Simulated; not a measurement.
# Mn2, PBE: a self-consistent calculation at fixed positions

Program: an electronic-structure code (development build), plane waves with its own PAW datasets. The cell is a known structure type with other elements put in, at an estimated volume. It was generated, and needn't be a real material.

## Input

Lengths are in Å, energies in eV and positions fractional. Keys for the starting density, mixing and convergence are left out.

```yaml
crystal:
  lattice:
    - [3.07539437, 0.0, 0.0]
    - [0.0, 3.07539437, 0.0]
    - [0.0, 0.0, 3.07539437]
  atoms:
    - { symbol: Mn, position: [0.0, 0.0, 0.0], spin: 3.06, spin_axis: [-0.56678, 0.49386, -0.65944] }
    - { symbol: Mn, position: [0.5, 0.5, 0.5], spin: 3.06, spin_axis: [-0.72644, -0.67715, 0.11724] }
kpoints:
  mp_grid: { grid: [6, 6, 6], shift: [0.0, 0.0, 0.0] }
magnetization:
  noncollinear: true
  spin_orbit: false
scf:
  occupations: { method: fermi_dirac }
hamiltonian:
  pseudopotentials: { kind: paw }
  xc: pbe
basis:
  ecutwfc: 420
```

## Result

The moments were held by a constraint that the input above leaves out: spin_locking {"lock_directions": true}.

- Free energy: -7796.9694 eV per cell, -3898.4847 eV per atom (its zero depends on the PAW datasets)
- Energy extrapolated to zero smearing: -7796.9117 eV per cell
- Valence electrons: 30
- k-points at the start of the run: 20
- Spin: spinor wavefunctions
- Total spin moment of the cell: about (-3.9, -0.6, -1.6) μB

Electrons near each atom are the smooth valence density's integral over a sphere (radii in Å: Mn 1.40). The spheres may overlap, only waves up to 11 Å⁻¹ are summed, and the values aren't ionic charges. The spin moments are the program's own, under a smooth weight round each atom that overlaps its neighbours', so an atom can show some of a neighbour's spin and they needn't add up to the total.

| Atom | Electrons | Spin moment (x, y, z), μB |
|---|---|---|
| Mn 1 | 14.37 | -1.62, 1.36, -1.85 |
| Mn 2 | 14.37 | -2.06, -1.88, 0.30 |

Long-wave Fourier components of the smooth valence density, as its integral over the cell times exp(-iG·r), in electrons:

| h k l | d, Å | Re | Im |
|---|---|---|---|
| 0 1 1 | 2.175 | 16.2 | 0.00 |
| 0 1 -1 | 2.175 | 16.2 | 0.00 |
| 1 0 1 | 2.175 | 16.2 | 0.00 |
| 1 0 -1 | 2.175 | 16.2 | 0.00 |
| 1 1 0 | 2.175 | 16.2 | 0.00 |
| 1 -1 0 | 2.175 | 16.2 | 0.00 |
| 0 0 2 | 1.538 | 10.9 | 0.00 |
| 0 2 0 | 1.538 | 10.9 | 0.00 |
| 2 0 0 | 1.538 | 10.9 | 0.00 |
| 1 1 2 | 1.256 | 7.56 | 0.00 |
| 1 1 -2 | 1.256 | 7.56 | 0.00 |
| 1 2 1 | 1.256 | 7.56 | 0.00 |
| 1 2 -1 | 1.256 | 7.56 | 0.00 |
| 1 -2 1 | 1.256 | 7.56 | 0.00 |
